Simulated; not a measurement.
# LaO, a composed functional: a self-consistent calculation at fixed positions

Program: an electronic-structure code (development build), plane waves with its own PAW datasets. The cell is a known structure type with other elements put in, at an estimated volume. It was generated, and needn't be a real material.

## Input

Lengths are in Å, energies in eV and positions fractional. Keys for the starting density, mixing and convergence are left out.

```yaml
crystal:
  lattice:
    - [0.0, 2.507489, 2.507489]
    - [2.507489, 0.0, 2.507489]
    - [2.507489, 2.507489, 0.0]
  atoms:
    - { symbol: La, position: [0.0, 0.0, 0.0] }
    - { symbol: O, position: [0.5, 0.5, 0.5] }
kpoints:
  mp_grid: { grid: [6, 6, 6], shift: [0.0, 0.0, 0.0] }
magnetization:
  spin_polarized: false
scf:
  occupations: { method: gaussian, width: 0.0278 }
  lower_state_search: "off"
hamiltonian:
  pseudopotentials: { kind: paw }
  xc: { exchange: pbe, correlation: pbe }
basis:
  ecutwfc: 420
```

## Result

- Free energy: -6820.6397 eV per cell, -3410.3198 eV per atom (its zero depends on the PAW datasets)
- Energy extrapolated to zero smearing: -6820.6393 eV per cell
- Valence electrons: 17
- k-points at the start of the run: 16
- Spin: not polarised

Electrons near each atom are the smooth valence density's integral over a sphere (radii in Å: La 1.40, O 0.95). The spheres may overlap, only waves up to 11 Å⁻¹ are summed, and the values aren't ionic charges.

| Atom | Electrons |
|---|---|
| La 1 | 8.46 |
| O 2 | 5.69 |

Long-wave Fourier components of the smooth valence density, as its integral over the cell times exp(-iG·r), in electrons:

| h k l | d, Å | Re | Im |
|---|---|---|---|
| 0 0 1 | 2.895 | -0.59 | 0.00 |
| 0 1 0 | 2.895 | -0.59 | 0.00 |
| 1 0 0 | 2.895 | -0.59 | 0.00 |
| 1 1 1 | 2.895 | -0.59 | 0.00 |
| 0 1 1 | 2.507 | 6.75 | 0.00 |
| 1 0 1 | 2.507 | 6.75 | 0.00 |
| 1 1 0 | 2.507 | 6.75 | 0.00 |
| 0 1 -1 | 1.773 | 3.26 | 0.00 |
| 1 0 -1 | 1.773 | 3.26 | 0.00 |
| 1 1 2 | 1.773 | 3.26 | 0.00 |
| 1 2 1 | 1.773 | 3.26 | 0.00 |
| 1 -1 0 | 1.773 | 3.26 | 0.00 |
| 2 1 1 | 1.773 | 3.26 | 0.00 |
| 0 1 2 | 1.512 | -1.66 | 0.00 |

This state isn't known to be the ground state.
